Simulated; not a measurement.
# Sn3, PBE: a self-consistent calculation at fixed positions

Program: an electronic-structure code (development build), plane waves with its own PAW datasets. The cell is a known structure type with other elements put in, then strained and with its atoms displaced. It was generated, and needn't be a real material.

## Input

Lengths are in Å, energies in eV and positions fractional. Keys for the starting density, mixing and convergence are left out.

```yaml
crystal:
  lattice:
    - [2.311608, 3.992235, -0.013301]
    - [-2.223999, 3.941654, -0.017057]
    - [0.003668, -0.017115, 4.407151]
  atoms:
    - { symbol: Sn, position: [0.348849, 0.370841, 0.564739] }
    - { symbol: Sn, position: [0.650264, 0.648051, 0.553281] }
    - { symbol: Sn, position: [0.962483, 0.951389, 0.059855] }
kpoints:
  mp_grid: { grid: [5, 5, 4], shift: [0.0, 0.0, 0.0] }
magnetization:
  spin_polarized: false
scf:
  occupations: { method: tetrahedron }
  lower_state_search: "off"
hamiltonian:
  pseudopotentials: { kind: paw }
  xc: pbe
basis:
  ecutwfc: 420
```

## Result

- Free energy: -18070.0133 eV per cell, -6023.3378 eV per atom (its zero depends on the PAW datasets)
- Valence electrons: 42
- k-points at the start of the run: 51
- Spin: not polarised

Electrons near each atom are the smooth valence density's integral over a sphere (radii in Å: Sn 1.40). The spheres may overlap, only waves up to 11 Å⁻¹ are summed, and the values aren't ionic charges.

| Atom | Electrons |
|---|---|
| Sn 1 | 12.57 |
| Sn 2 | 12.53 |
| Sn 3 | 12.12 |

Long-wave Fourier components of the smooth valence density, as its integral over the cell times exp(-iG·r), in electrons:

| h k l | d, Å | Re | Im |
|---|---|---|---|
| 0 0 1 | 4.407 | -9.85 | 3.77 |
| 1 0 0 | 3.975 | -2.00 | 2.29 |
| 1 1 0 | 3.966 | 3.63 | 5.41 |
| 0 1 0 | 3.900 | -3.32 | 3.70 |
| 1 1 -1 | 2.959 | 9.13 | 7.73 |
| 1 0 -1 | 2.955 | 14.9 | 7.87 |
| 1 0 1 | 2.948 | 17.1 | -4.65 |
| 1 1 1 | 2.937 | 10.9 | -0.08 |
| 0 1 -1 | 2.928 | 15.5 | 8.02 |
| 0 1 1 | 2.913 | 17.6 | -5.00 |
| 2 1 0 | 2.307 | 15.9 | 3.74 |
| 1 -1 0 | 2.267 | 18.2 | 0.33 |
| 1 2 0 | 2.262 | 14.8 | 3.30 |
| 0 0 2 | 2.204 | 13.0 | -12.0 |

This state isn't known to be the ground state.
